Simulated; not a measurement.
# F10Ag2B2, a composed functional: a self-consistent calculation at fixed positions

Program: an electronic-structure code (development build), plane waves with its own PAW datasets. The cell is strained, with displaced atoms. It was generated, and needn't be a real material.

## Input

Lengths are in Å, energies in eV and positions fractional. Keys for the starting density, mixing and convergence are left out.

```yaml
crystal:
  lattice:
    - [6.394101, -0.016445, -0.018281]
    - [-0.016445, 6.546628, 0.069013]
    - [-0.010946, 0.041324, 4.01585]
  atoms:
    - { symbol: F, position: [0.355176, 0.593326, 0.277148] }
    - { symbol: F, position: [0.902593, 0.344873, 0.166454] }
    - { symbol: F, position: [0.180622, 0.905212, 0.194205] }
    - { symbol: F, position: [0.587259, 0.203496, 0.222821] }
    - { symbol: F, position: [0.685619, 0.400995, 0.8383] }
    - { symbol: F, position: [0.084068, 0.677468, 0.772433] }
    - { symbol: F, position: [0.823354, 0.081074, 0.781856] }
    - { symbol: F, position: [0.418609, 0.800978, 0.797411] }
    - { symbol: F, position: [0.256876, 0.247154, 0.719967] }
    - { symbol: F, position: [0.766938, 0.765052, 0.297037] }
    - { symbol: Ag, position: [0.253732, 0.252532, 0.21633] }
    - { symbol: Ag, position: [0.765777, 0.770357, 0.792925] }
    - { symbol: B, position: [0.260316, 0.745413, 0.984347] }
    - { symbol: B, position: [0.759047, 0.259569, 0.028088] }
kpoints:
  mp_grid: { grid: [3, 3, 5], shift: [0.5, 0.5, 0.5] }
magnetization:
  spin_polarized: false
scf:
  occupations: { method: fermi_dirac, width: 0.0224 }
  lower_state_search: "off"
hamiltonian:
  pseudopotentials: { kind: paw }
  xc: { exchange: pbe, correlation: vwn5 }
basis:
  ecutwfc: 420
```

## Result

- Free energy: -23785.1309 eV per cell, -1698.9379 eV per atom (its zero depends on the PAW datasets)
- Energy extrapolated to zero smearing: -23785.1236 eV per cell
- Valence electrons: 114
- k-points at the start of the run: 23
- Spin: not polarised

Electrons near each atom are the smooth valence density's integral over a sphere (radii in Å: F 0.96, Ag 1.40, B 1.15). The spheres may overlap, only waves up to 11 Å⁻¹ are summed, and the values aren't ionic charges.

| Atom | Electrons |
|---|---|
| F 1 | 6.71 |
| F 2 | 7.01 |
| F 3 | 6.81 |
| F 4 | 6.88 |
| F 5 | 6.97 |
| F 6 | 6.81 |
| F 7 | 6.77 |
| F 8 | 6.91 |
| F 9 | 6.71 |
| F 10 | 6.71 |
| Ag 11 | 18.00 |
| Ag 12 | 18.12 |
| B 13 | 5.23 |
| B 14 | 7.33 |

Long-wave Fourier components of the smooth valence density, as its integral over the cell times exp(-iG·r), in electrons:

| h k l | d, Å | Re | Im |
|---|---|---|---|
| 0 1 0 | 6.545 | 0.14 | 0.50 |
| 1 0 0 | 6.394 | 0.42 | 1.38 |
| 1 -1 0 | 4.585 | 17.3 | -1.03 |
| 1 1 0 | 4.562 | -14.0 | 4.23 |
| 0 0 1 | 4.015 | 19.4 | -0.19 |
| 0 1 1 | 3.455 | -23.7 | 0.43 |
| 1 0 -1 | 3.409 | 24.0 | 0.47 |
| 1 0 1 | 3.392 | -20.6 | 7.41 |
| 0 1 -1 | 3.391 | 23.3 | -5.72 |
| 0 2 0 | 3.273 | -45.5 | 6.41 |
| 2 0 0 | 3.197 | -41.4 | 6.83 |
| 1 -1 -1 | 3.049 | -1.73 | -2.58 |
| 1 1 1 | 3.030 | 0.86 | -5.53 |
| 1 1 -1 | 2.998 | 6.18 | -3.48 |

This state isn't known to be the ground state.
